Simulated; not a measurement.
# O8Ta2Lu2, PBE: a self-consistent calculation at fixed positions

Program: an electronic-structure code (development build), plane waves with its own PAW datasets. The cell is strained, with displaced atoms. It was generated, and needn't be a real material.

## Input

Lengths are in Å, energies in eV and positions fractional. Keys for the starting density, mixing and convergence are left out.

```yaml
crystal:
  lattice:
    - [5.310274, 0.025635, 0.099892]
    - [0.026535, 5.488637, -0.048105]
    - [-0.447385, -0.047265, 4.958655]
  atoms:
    - { symbol: O, position: [0.104315, 0.103608, 0.24783] }
    - { symbol: O, position: [0.38727, 0.07839, 0.752213] }
    - { symbol: O, position: [0.898713, 0.934041, 0.739764] }
    - { symbol: O, position: [0.5849, 0.930601, 0.238903] }
    - { symbol: O, position: [0.512746, 0.420583, 0.290484] }
    - { symbol: O, position: [0.021218, 0.431102, 0.735773] }
    - { symbol: O, position: [0.511266, 0.587995, 0.715927] }
    - { symbol: O, position: [0.980282, 0.563899, 0.295639] }
    - { symbol: Ta, position: [0.237176, 0.295276, 0.005343] }
    - { symbol: Ta, position: [0.756046, 0.703577, 0.998666] }
    - { symbol: Lu, position: [0.247526, 0.757021, 0.500328] }
    - { symbol: Lu, position: [0.759271, 0.218323, 0.492549] }
kpoints:
  mp_grid: { grid: [4, 4, 4], shift: [0.5, 0.5, 0.5] }
magnetization:
  spin_polarized: false
scf:
  occupations: { method: cold, width: 0.0711 }
  lower_state_search: "off"
hamiltonian:
  pseudopotentials: { kind: paw }
  xc: pbe
basis:
  ecutwfc: 420
```

## Result

- Free energy: -53882.9412 eV per cell, -4490.2451 eV per atom (its zero depends on the PAW datasets)
- Energy extrapolated to zero smearing: -53882.9412 eV per cell
- Valence electrons: 124
- k-points at the start of the run: 32
- Spin: not polarised

Electrons near each atom are the smooth valence density's integral over a sphere (radii in Å: O 0.95, Ta 1.40, Lu 1.40). The spheres may overlap, only waves up to 11 Å⁻¹ are summed, and the values aren't ionic charges.

| Atom | Electrons |
|---|---|
| O 1 | 5.82 |
| O 2 | 5.73 |
| O 3 | 5.73 |
| O 4 | 5.72 |
| O 5 | 5.79 |
| O 6 | 5.84 |
| O 7 | 5.82 |
| O 8 | 5.81 |
| Ta 9 | 12.03 |
| Ta 10 | 11.47 |
| Lu 11 | 23.37 |
| Lu 12 | 23.40 |

Long-wave Fourier components of the smooth valence density, as the integral over the cell of the density times exp(-iG·r), in electrons:

| h k l | d, Å | Re | Im |
|---|---|---|---|
| 0 1 0 | 5.488 | -0.63 | -0.98 |
| 1 0 0 | 5.298 | 2.50 | -0.11 |
| 0 0 1 | 4.966 | -27.7 | -0.92 |
| 1 1 0 | 3.827 | 15.5 | -0.32 |
| 1 -1 0 | 3.796 | -17.3 | 4.33 |
| 1 0 -1 | 3.759 | -2.32 | -0.99 |
| 0 1 -1 | 3.716 | -2.39 | -1.25 |
| 0 1 1 | 3.649 | -7.79 | -0.40 |
| 1 0 1 | 3.501 | 1.09 | 0.24 |
| 1 1 -1 | 3.129 | -49.1 | -2.74 |
| 1 -1 -1 | 3.073 | 47.8 | -4.03 |
| 1 -1 1 | 2.961 | 42.8 | -0.77 |
| 1 1 1 | 2.942 | -46.6 | -2.68 |
| 0 2 0 | 2.744 | -22.1 | -6.25 |

This state isn't known to be the ground state.
